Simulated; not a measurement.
# Ba4Si4N8, r2SCAN: a self-consistent calculation at fixed positions

Program: an electronic-structure code (development build), plane waves with its own PAW datasets. The cell is strained, with displaced atoms. It was generated, and needn't be a real material.

## Input

Lengths are in Å, energies in eV and positions fractional. Keys for the starting density, mixing and convergence are left out.

```yaml
crystal:
  lattice:
    - [5.651263, -0.016468, -0.033698]
    - [2.842322, -5.710743, -0.027982]
    - [0.045605, -0.014866, -7.665257]
  atoms:
    - { symbol: Ba, position: [0.325664, 0.332742, 0.934663] }
    - { symbol: Ba, position: [0.164374, 0.674304, 0.438102] }
    - { symbol: Ba, position: [0.703961, 0.663926, 0.06176] }
    - { symbol: Ba, position: [0.828721, 0.330886, 0.56423] }
    - { symbol: Si, position: [0.048075, 0.900953, 0.866158] }
    - { symbol: Si, position: [0.459993, 0.096234, 0.348324] }
    - { symbol: Si, position: [0.956653, 0.097336, 0.135856] }
    - { symbol: Si, position: [0.558376, 0.905217, 0.638693] }
    - { symbol: "N", position: [0.397166, 0.198219, 0.582352] }
    - { symbol: "N", position: [0.10988, 0.78916, 0.074845] }
    - { symbol: "N", position: [0.59719, 0.806611, 0.406623] }
    - { symbol: "N", position: [0.902719, 0.188502, 0.934159] }
    - { symbol: "N", position: [0.325732, 0.812631, 0.754904] }
    - { symbol: "N", position: [0.143624, 0.188356, 0.268082] }
    - { symbol: "N", position: [0.668015, 0.183633, 0.260263] }
    - { symbol: "N", position: [0.849817, 0.82247, 0.751561] }
kpoints:
  mp_grid: { grid: [4, 3, 3], shift: [0.5, 0.0, 0.0] }
magnetization:
  spin_polarized: false
scf:
  occupations: { method: cold, width: 0.025 }
  lower_state_search: "off"
hamiltonian:
  pseudopotentials: { kind: paw }
  xc: r2scan
basis:
  ecutwfc: 500
```

## Result

- Free energy: -29513.0776 eV per cell, -1844.5674 eV per atom (its zero depends on the PAW datasets)
- Energy extrapolated to zero smearing: -29513.0776 eV per cell
- Valence electrons: 96
- k-points at the start of the run: 18
- Spin: not polarised

Electrons near each atom are the smooth valence density's integral over a sphere (radii in Å: Ba 1.40, Si 1.40, N 1.02). The spheres may overlap, only waves up to 11 Å⁻¹ are summed, and the values aren't ionic charges.

| Atom | Electrons |
|---|---|
| Ba 1 | 7.39 |
| Ba 2 | 7.39 |
| Ba 3 | 7.41 |
| Ba 4 | 7.40 |
| Si 5 | 6.46 |
| Si 6 | 5.87 |
| Si 7 | 5.95 |
| Si 8 | 5.25 |
| N 9 | 5.10 |
| N 10 | 5.15 |
| N 11 | 5.11 |
| N 12 | 5.29 |
| N 13 | 5.11 |
| N 14 | 5.13 |
| N 15 | 5.20 |
| N 16 | 5.20 |

Long-wave Fourier components of the smooth valence density, as the integral over the cell of the density times exp(-iG·r), in electrons:

| h k l | d, Å | Re | Im |
|---|---|---|---|
| 0 0 1 | 7.665 | 0.12 | -0.41 |
| 0 1 0 | 5.702 | 8.46 | 0.13 |
| 1 1 0 | 5.075 | 0.29 | 1.39 |
| 1 0 0 | 5.052 | 2.68 | 0.34 |
| 0 1 1 | 4.584 | -4.39 | 1.05 |
| 0 1 -1 | 4.567 | 3.41 | 1.01 |
| 1 1 1 | 4.256 | 4.75 | 1.21 |
| 1 0 1 | 4.235 | 9.38 | 0.03 |
| 1 1 -1 | 4.208 | 6.94 | -0.24 |
| 1 0 -1 | 4.201 | 6.66 | 0.36 |
| 0 0 2 | 3.832 | 5.10 | 1.78 |
| 0 1 2 | 3.187 | -9.33 | 0.81 |
| 0 1 -2 | 3.175 | -9.14 | -1.63 |
| 1 2 0 | 3.163 | -0.57 | 0.09 |

This state isn't known to be the ground state.
